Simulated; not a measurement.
# HoBi2O4CSb2Be2Na2, a composed functional: a self-consistent calculation at fixed positions

Program: an electronic-structure code (development build), plane waves with its own PAW datasets. The cell is a stack of two films. It was generated, and needn't be a real material.

## Input

Lengths are in Å, energies in eV and positions fractional. Keys for the starting density, mixing and convergence are left out.

```yaml
crystal:
  lattice:
    - [8.798064, -0.055848, 0.04066]
    - [0.023892, -3.846572, -0.03377]
    - [0.036342, 0.070555, 7.864291]
  atoms:
    - { symbol: Ho, position: [0.307612, 0.415395, 0.108867] }
    - { symbol: Bi, position: [0.059795, 0.848741, 0.300786] }
    - { symbol: Bi, position: [0.570727, 0.822443, 0.284666] }
    - { symbol: O, position: [0.169368, 0.299617, 0.309674] }
    - { symbol: O, position: [0.16322, 0.842359, 0.091929] }
    - { symbol: O, position: [0.451953, 0.315003, 0.325979] }
    - { symbol: O, position: [0.4768, 0.811439, 0.080416] }
    - { symbol: C, position: [0.799564, 0.356412, 0.089834] }
    - { symbol: Sb, position: [0.341432, 0.801812, 0.573489] }
    - { symbol: Sb, position: [0.869305, 0.427946, 0.669665] }
    - { symbol: Be, position: [0.828753, 0.825106, 0.50734] }
    - { symbol: Be, position: [0.355344, 0.376011, 0.699088] }
    - { symbol: Na, position: [0.100239, 0.816549, 0.859364] }
    - { symbol: Na, position: [0.584059, 0.7842, 0.843028] }
kpoints:
  mp_grid: { grid: [2, 5, 3], shift: [0.5, 0.5, 0.5] }
magnetization:
  spin_polarized: false
scf:
  occupations: { method: fermi_dirac }
  lower_state_search: standard
hamiltonian:
  pseudopotentials: { kind: paw }
  xc: { exchange: r2scan, correlation: pbesol }
basis:
  ecutwfc: 500
```

## Result

- Free energy: -54897.7924 eV per cell, -3921.2709 eV per atom (its zero depends on the PAW datasets)
- Energy extrapolated to zero smearing: -54897.5346 eV per cell
- Valence electrons: 131
- k-points at the start of the run: 15
- Spin: not polarised

Electrons near each atom are the smooth valence density's integral over a sphere (radii in Å: Ho 1.40, Bi 1.40, O 0.95, C 1.06, Sb 1.40, Be 1.31, Na 1.40). The spheres may overlap, only waves up to 11 Å⁻¹ are summed, and the values aren't ionic charges.

| Atom | Electrons |
|---|---|
| Ho 1 | 19.37 |
| Bi 2 | 13.21 |
| Bi 3 | 13.23 |
| O 4 | 5.86 |
| O 5 | 5.97 |
| O 6 | 5.76 |
| O 7 | 5.95 |
| C 8 | 3.01 |
| Sb 9 | 13.46 |
| Sb 10 | 13.29 |
| Be 11 | 1.98 |
| Be 12 | 2.27 |
| Na 13 | 8.65 |
| Na 14 | 8.42 |

Long-wave Fourier components of the smooth valence density, as its integral over the cell times exp(-iG·r), in electrons:

| h k l | d, Å | Re | Im |
|---|---|---|---|
| 1 0 0 | 8.797 | -9.67 | -28.6 |
| 0 0 1 | 7.863 | 5.03 | -23.0 |
| 1 0 1 | 5.890 | -23.6 | 1.07 |
| 1 0 -1 | 5.835 | 15.0 | -18.5 |
| 2 0 0 | 4.399 | 3.46 | 2.69 |
| 0 0 2 | 3.932 | -17.6 | -14.2 |
| 2 0 1 | 3.854 | -18.5 | -16.5 |
| 0 1 0 | 3.846 | -6.17 | 25.4 |
| 2 0 -1 | 3.824 | 8.39 | -7.25 |
| 1 0 2 | 3.602 | -17.3 | -4.69 |
| 1 0 -2 | 3.577 | 5.93 | -13.6 |
| 1 1 0 | 3.540 | 3.00 | -7.08 |
| 1 -1 0 | 3.508 | -3.71 | 7.13 |
| 0 1 -1 | 3.479 | 1.41 | 3.33 |

This state isn't known to be the ground state.
